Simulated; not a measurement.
# Ca10Hg6, r2SCAN: a self-consistent calculation at fixed positions

Program: an electronic-structure code (development build), plane waves with its own PAW datasets. The cell matches entry 1527308 of the Crystallography Open Database, at 0.967 times its volume per atom.

## Input

Lengths are in Å, energies in eV and positions fractional. Keys for the starting density, mixing and convergence are left out.

```yaml
crystal:
  lattice:
    - [-4.04874373, 4.04874373, 7.26835775]
    - [4.04874373, -4.04874373, 7.26835775]
    - [4.04874373, 4.04874373, -7.26835775]
  atoms:
    - { symbol: Ca, position: [0.8112, 0.3112, 0.829] }
    - { symbol: Ca, position: [0.3112, 0.4822, 0.5] }
    - { symbol: Ca, position: [0.4822, 0.9822, 0.171] }
    - { symbol: Ca, position: [0.9822, 0.8112, 0.5] }
    - { symbol: Ca, position: [0.6888, 0.5178, 0.5] }
    - { symbol: Ca, position: [0.1888, 0.6888, 0.171] }
    - { symbol: Ca, position: [0.0178, 0.1888, 0.5] }
    - { symbol: Ca, position: [0.5178, 0.0178, 0.829] }
    - { symbol: Ca, position: [0.0, 0.0, 0.0] }
    - { symbol: Ca, position: [0.5, 0.5, 0.0] }
    - { symbol: Hg, position: [0.25, 0.25, 0.0] }
    - { symbol: Hg, position: [0.75, 0.75, 0.0] }
    - { symbol: Hg, position: [0.8677, 0.3677, 0.2354] }
    - { symbol: Hg, position: [0.3677, 0.1323, 0.5] }
    - { symbol: Hg, position: [0.1323, 0.6323, 0.7646] }
    - { symbol: Hg, position: [0.6323, 0.8677, 0.5] }
kpoints:
  mp_grid: { grid: [3, 3, 3], shift: [0.5, 0.5, 0.5] }
magnetization:
  spin_polarized: false
scf:
  occupations: { method: gaussian, width: 0.055 }
  lower_state_search: "off"
hamiltonian:
  pseudopotentials: { kind: paw }
  xc: r2scan
basis:
  ecutwfc: 500
```

## Result

- Free energy: -101191.3148 eV per cell, -6324.4572 eV per atom (its zero depends on the PAW datasets)
- Energy extrapolated to zero smearing: -101191.3061 eV per cell
- Valence electrons: 220
- k-points at the start of the run: 6
- Spin: not polarised

Electrons near each atom are the smooth valence density's integral over a sphere (radii in Å: Ca 1.40, Hg 1.40). The spheres may overlap, only waves up to 11 Å⁻¹ are summed, and the values aren't ionic charges.

| Atom | Electrons |
|---|---|
| Ca 1 | 8.35 |
| Ca 2 | 8.35 |
| Ca 3 | 8.35 |
| Ca 4 | 8.35 |
| Ca 5 | 8.35 |
| Ca 6 | 8.35 |
| Ca 7 | 8.35 |
| Ca 8 | 8.35 |
| Ca 9 | 8.40 |
| Ca 10 | 8.40 |
| Hg 11 | 18.60 |
| Hg 12 | 18.60 |
| Hg 13 | 18.70 |
| Hg 14 | 18.70 |
| Hg 15 | 18.70 |
| Hg 16 | 18.70 |

Long-wave Fourier components of the smooth valence density, as its integral over the cell times exp(-iG·r), in electrons:

| h k l | d, Å | Re | Im |
|---|---|---|---|
| 1 1 -1 | 7.268 | 35.3 | 0.00 |
| 0 0 1 | 5.726 | 2.51 | 0.00 |
| 1 -1 0 | 5.726 | 2.51 | 0.00 |
| 0 2 -1 | 4.498 | -42.7 | 0.00 |
| 1 1 0 | 4.498 | -42.7 | 0.00 |
| 1 1 -2 | 4.498 | -42.7 | 0.00 |
| 2 0 -1 | 4.498 | -42.7 | 0.00 |
| 1 -1 1 | 4.049 | 12.4 | 0.00 |
| 1 -1 -1 | 4.049 | 12.4 | 0.00 |
| 2 2 -2 | 3.634 | 55.1 | 0.00 |
| 0 2 0 | 3.537 | -14.7 | 0.00 |
| 0 2 -2 | 3.537 | -14.7 | 0.00 |
| 2 0 0 | 3.537 | -14.7 | 0.00 |
| 2 0 -2 | 3.537 | -14.7 | 0.00 |

This state isn't known to be the ground state.
